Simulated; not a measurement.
# Bi4Pd2Pt8, PBE: a self-consistent calculation at fixed positions

Program: an electronic-structure code (development build), plane waves with its own PAW datasets. The cell is a known structure type with other elements put in, at an estimated volume. It was generated, and needn't be a real material.

## Input

Lengths are in Å, energies in eV and positions fractional. Keys for the starting density, mixing and convergence are left out.

```yaml
crystal:
  lattice:
    - [0.0, 0.0, 6.413358]
    - [4.679505, -4.679505, 3.206679]
    - [4.679505, 4.679505, -3.206679]
  atoms:
    - { symbol: Bi, position: [0.3222, 0.8556, 0.5] }
    - { symbol: Bi, position: [0.1778, 0.5, 0.8556] }
    - { symbol: Bi, position: [0.6778, 0.1444, 0.5] }
    - { symbol: Bi, position: [0.8222, 0.5, 0.1444] }
    - { symbol: Pd, position: [0.1699, 0.0, 0.0] }
    - { symbol: Pd, position: [0.6699, 0.0, 0.0] }
    - { symbol: Pt, position: [0.248, 0.112, 0.308] }
    - { symbol: Pt, position: [0.36, 0.692, 0.112] }
    - { symbol: Pt, position: [0.052, 0.888, 0.692] }
    - { symbol: Pt, position: [0.94, 0.308, 0.888] }
    - { symbol: Pt, position: [0.748, 0.692, 0.888] }
    - { symbol: Pt, position: [0.86, 0.888, 0.308] }
    - { symbol: Pt, position: [0.552, 0.308, 0.112] }
    - { symbol: Pt, position: [0.44, 0.112, 0.692] }
kpoints:
  mp_grid: { grid: [4, 3, 3], shift: [0.0, 0.0, 0.0] }
magnetization:
  spin_polarized: false
scf:
  occupations: { method: cold, width: 0.0109 }
  lower_state_search: "off"
hamiltonian:
  pseudopotentials: { kind: paw }
  xc: pbe
basis:
  ecutwfc: 420
```

## Result

- Free energy: -163689.5785 eV per cell, -11692.1127 eV per atom (its zero depends on the PAW datasets)
- Energy extrapolated to zero smearing: -163689.5785 eV per cell
- Valence electrons: 240
- k-points at the start of the run: 14
- Spin: not polarised

Electrons near each atom are the smooth valence density's integral over a sphere (radii in Å: Bi 1.40, Pd 1.40, Pt 1.40). The spheres may overlap, only waves up to 11 Å⁻¹ are summed, and the values aren't ionic charges.

| Atom | Electrons |
|---|---|
| Bi 1 | 13.49 |
| Bi 2 | 13.49 |
| Bi 3 | 13.49 |
| Bi 4 | 13.49 |
| Pd 5 | 18.89 |
| Pd 6 | 18.89 |
| Pt 7 | 17.68 |
| Pt 8 | 17.68 |
| Pt 9 | 17.68 |
| Pt 10 | 17.68 |
| Pt 11 | 17.68 |
| Pt 12 | 17.68 |
| Pt 13 | 17.68 |
| Pt 14 | 17.68 |

Long-wave Fourier components of the smooth valence density, as its integral over the cell times exp(-iG·r), in electrons:

| h k l | d, Å | Re | Im |
|---|---|---|---|
| 0 0 1 | 6.618 | 48.9 | 0.00 |
| 0 1 0 | 6.618 | 48.9 | 0.00 |
| 0 1 1 | 4.679 | -29.2 | 0.00 |
| 0 1 -1 | 4.679 | -29.2 | 0.00 |
| 1 0 1 | 3.505 | 7.36 | 25.4 |
| 1 0 -2 | 3.505 | -7.36 | -25.4 |
| 1 1 1 | 3.505 | -7.36 | -25.4 |
| 1 1 -2 | 3.505 | 7.36 | 25.4 |
| 1 2 0 | 3.505 | 7.36 | 25.4 |
| 1 2 -1 | 3.505 | -7.36 | -25.4 |
| 1 -1 0 | 3.505 | -7.36 | -25.4 |
| 1 -1 -1 | 3.505 | 7.36 | 25.4 |
| 0 0 2 | 3.309 | 10.9 | 0.00 |
| 0 2 0 | 3.309 | 10.9 | 0.00 |

This state isn't known to be the ground state.
